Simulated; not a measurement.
# Bi2Ho2, LDA: a self-consistent calculation at fixed positions

Program: an electronic-structure code (development build), plane waves with its own PAW datasets. The cell is disordered. It was generated, and needn't be a real material.

## Input

Lengths are in Å, energies in eV and positions fractional. Keys for the starting density, mixing and convergence are left out.

```yaml
crystal:
  lattice:
    - [4.810487, -0.924982, 0.283873]
    - [-1.289688, 5.25832, 0.03146]
    - [-0.435562, 0.338266, 4.924982]
  atoms:
    - { symbol: Bi, position: [0.287012, 0.438233, 0.173288] }
    - { symbol: Bi, position: [0.091629, 0.679401, 0.549346] }
    - { symbol: Ho, position: [0.719026, 0.976486, 0.273344] }
    - { symbol: Ho, position: [0.480759, 0.243401, 0.722103] }
kpoints:
  mp_grid: { grid: [4, 4, 4], shift: [0.0, 0.0, 0.0] }
magnetization:
  spin_polarized: false
scf:
  occupations: { method: fermi_dirac, width: 0.0365 }
  lower_state_search: "off"
hamiltonian:
  pseudopotentials: { kind: paw }
  xc: lda
basis:
  ecutwfc: 420
```

## Result

- Free energy: -46367.0974 eV per cell, -11591.7744 eV per atom (its zero depends on the PAW datasets)
- Energy extrapolated to zero smearing: -46366.9314 eV per cell
- Valence electrons: 72
- k-points at the start of the run: 36
- Spin: not polarised

Electrons near each atom are the smooth valence density's integral over a sphere (radii in Å: Bi 1.40, Ho 1.40). The spheres may overlap, only waves up to 11 Å⁻¹ are summed, and the values aren't ionic charges.

| Atom | Electrons |
|---|---|
| Bi 1 | 13.17 |
| Bi 2 | 13.07 |
| Ho 3 | 19.11 |
| Ho 4 | 19.09 |

Long-wave Fourier components of the smooth valence density, as its integral over the cell times exp(-iG·r), in electrons:

| h k l | d, Å | Re | Im |
|---|---|---|---|
| 0 0 1 | 4.934 | -11.3 | -6.84 |
| 0 1 0 | 4.906 | 2.21 | -8.70 |
| 1 0 0 | 4.462 | -13.2 | -2.25 |
| 1 -1 0 | 4.307 | -2.30 | 3.15 |
| 0 1 1 | 3.634 | 8.82 | -15.3 |
| 1 -1 -1 | 3.375 | -27.1 | 13.4 |
| 0 1 -1 | 3.342 | -13.5 | 0.67 |
| 1 0 -1 | 3.314 | -14.6 | 6.14 |
| 1 0 1 | 3.304 | 4.72 | -8.54 |
| 1 -1 1 | 3.129 | 43.8 | 2.99 |
| 1 1 0 | 2.777 | -6.60 | 38.8 |
| 1 -2 0 | 2.666 | 7.19 | 16.1 |
| 1 1 1 | 2.468 | 2.71 | -3.52 |
| 0 0 2 | 2.467 | -20.8 | -9.31 |

This state isn't known to be the ground state.
